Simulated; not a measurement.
# Ba2Br2F2, r2SCAN: a self-consistent calculation at fixed positions

Program: an electronic-structure code (development build), plane waves with its own PAW datasets. The cell is disordered. It was generated, and needn't be a real material.

## Input

Lengths are in Å, energies in eV and positions fractional. Keys for the starting density, mixing and convergence are left out.

```yaml
crystal:
  lattice:
    - [5.542482, -0.082268, -0.483151]
    - [0.122584, 5.12663, 0.578434]
    - [-0.636954, 0.390726, 6.178266]
  atoms:
    - { symbol: Ba, position: [0.223579, 0.223663, 0.954395] }
    - { symbol: Ba, position: [0.604592, 0.642425, 0.364562] }
    - { symbol: Br, position: [0.106621, 0.301706, 0.422886] }
    - { symbol: Br, position: [0.675141, 0.046705, 0.728419] }
    - { symbol: F, position: [0.029009, 0.762859, 0.720407] }
    - { symbol: F, position: [0.291123, 0.904906, 0.590386] }
kpoints:
  mp_grid: { grid: [4, 4, 3], shift: [0.0, 0.0, 0.0] }
magnetization:
  spin_polarized: false
scf:
  occupations: { method: cold, width: 0.0607 }
  lower_state_search: "off"
hamiltonian:
  pseudopotentials: { kind: paw }
  xc: r2scan
total_charge: -1
basis:
  ecutwfc: 500
```

## Result

- Free energy: -19131.6894 eV per cell, -3188.6149 eV per atom (its zero depends on the PAW datasets)
- Energy extrapolated to zero smearing: -19131.6894 eV per cell
- Valence electrons: 49
- k-points at the start of the run: 26
- Spin: not polarised

Electrons near each atom are the smooth valence density's integral over a sphere (radii in Å: Ba 1.40, Br 1.40, F 0.96). The spheres may overlap, only waves up to 11 Å⁻¹ are summed, and the values aren't ionic charges.

| Atom | Electrons |
|---|---|
| Ba 1 | 7.37 |
| Ba 2 | 7.37 |
| Br 3 | 6.22 |
| Br 4 | 6.20 |
| F 5 | 6.71 |
| F 6 | 6.77 |

Long-wave Fourier components of the smooth valence density, as its integral over the cell times exp(-iG·r), in electrons:

| h k l | d, Å | Re | Im |
|---|---|---|---|
| 0 0 1 | 6.018 | -10.7 | 9.94 |
| 1 0 0 | 5.461 | 2.47 | -8.63 |
| 0 1 0 | 5.082 | 6.35 | 2.34 |
| 1 0 -1 | 4.496 | -1.95 | -5.39 |
| 0 1 1 | 4.266 | -4.80 | 2.99 |
| 1 1 0 | 3.782 | -5.03 | -4.22 |
| 1 0 1 | 3.706 | 3.94 | 5.53 |
| 1 -1 0 | 3.661 | 2.22 | -2.41 |
| 0 1 -1 | 3.587 | 3.54 | -17.0 |
| 1 -1 -1 | 3.554 | -3.10 | 8.44 |
| 1 1 -1 | 3.207 | 6.10 | 3.83 |
| 1 1 1 | 3.198 | -12.0 | 8.21 |
| 0 0 2 | 3.009 | -1.73 | 0.08 |
| 1 0 -2 | 2.879 | 0.87 | -6.65 |

This state isn't known to be the ground state.
